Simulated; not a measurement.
# ZnWO6Sr2, a composed functional: a self-consistent calculation at fixed positions

Program: an electronic-structure code (development build), plane waves with its own PAW datasets. The cell matches entry 1541623 of the Crystallography Open Database, at 1.024 times its volume per atom.

## Input

Lengths are in Å, energies in eV and positions fractional. Keys for the starting density, mixing and convergence are left out.

```yaml
crystal:
  lattice:
    - [0.0, 4.009768, 4.009768]
    - [4.009768, 0.0, 4.009768]
    - [4.009768, 4.009768, 0.0]
  atoms:
    - { symbol: Zn, position: [0.5, 0.5, 0.5] }
    - { symbol: W, position: [0.0, 0.0, 0.0] }
    - { symbol: O, position: [0.725, 0.275, 0.275] }
    - { symbol: O, position: [0.275, 0.725, 0.275] }
    - { symbol: O, position: [0.275, 0.725, 0.725] }
    - { symbol: O, position: [0.725, 0.275, 0.725] }
    - { symbol: O, position: [0.275, 0.275, 0.725] }
    - { symbol: O, position: [0.725, 0.725, 0.275] }
    - { symbol: Sr, position: [0.25, 0.25, 0.25] }
    - { symbol: Sr, position: [0.75, 0.75, 0.75] }
kpoints:
  mp_grid: { grid: [4, 4, 4], shift: [0.0, 0.0, 0.0] }
magnetization:
  spin_polarized: false
scf:
  occupations: { method: gaussian, width: 0.0453 }
  lower_state_search: "off"
hamiltonian:
  pseudopotentials: { kind: paw }
  xc: { exchange: { rpbe: 0.25, rpw86: 0.75 }, correlation: pbe }
basis:
  ecutwfc: 420
```

## Result

- Free energy: -24368.6721 eV per cell, -2436.8672 eV per atom (its zero depends on the PAW datasets)
- Energy extrapolated to zero smearing: -24368.6719 eV per cell
- Valence electrons: 82
- k-points at the start of the run: 8
- Spin: not polarised

Electrons near each atom are the smooth valence density's integral over a sphere (radii in Å: Zn 1.40, W 1.40, O 0.95, Sr 1.40). The spheres may overlap, only waves up to 11 Å⁻¹ are summed, and the values aren't ionic charges.

| Atom | Electrons |
|---|---|
| Zn 1 | 14.14 |
| W 2 | 11.94 |
| O 3 | 5.67 |
| O 4 | 5.67 |
| O 5 | 5.67 |
| O 6 | 5.67 |
| O 7 | 5.67 |
| O 8 | 5.67 |
| Sr 9 | 7.99 |
| Sr 10 | 7.99 |

Long-wave Fourier components of the smooth valence density, as its integral over the cell times exp(-iG·r), in electrons:

| h k l | d, Å | Re | Im |
|---|---|---|---|
| 0 0 1 | 4.630 | -4.97 | 0.00 |
| 0 1 0 | 4.630 | -4.97 | 0.00 |
| 1 0 0 | 4.630 | -4.97 | 0.00 |
| 1 1 1 | 4.630 | -4.97 | 0.00 |
| 0 1 1 | 4.010 | 17.3 | 0.00 |
| 1 0 1 | 4.010 | 17.3 | 0.00 |
| 1 1 0 | 4.010 | 17.3 | 0.00 |
| 0 1 -1 | 2.835 | 15.5 | 0.00 |
| 1 0 -1 | 2.835 | 15.5 | 0.00 |
| 1 1 2 | 2.835 | 15.5 | 0.00 |
| 1 -1 0 | 2.835 | 15.5 | 0.00 |
| 1 2 1 | 2.835 | 15.5 | 0.00 |
| 2 1 1 | 2.835 | 15.5 | 0.00 |
| 0 1 2 | 2.418 | -0.94 | 0.00 |

This state isn't known to be the ground state.
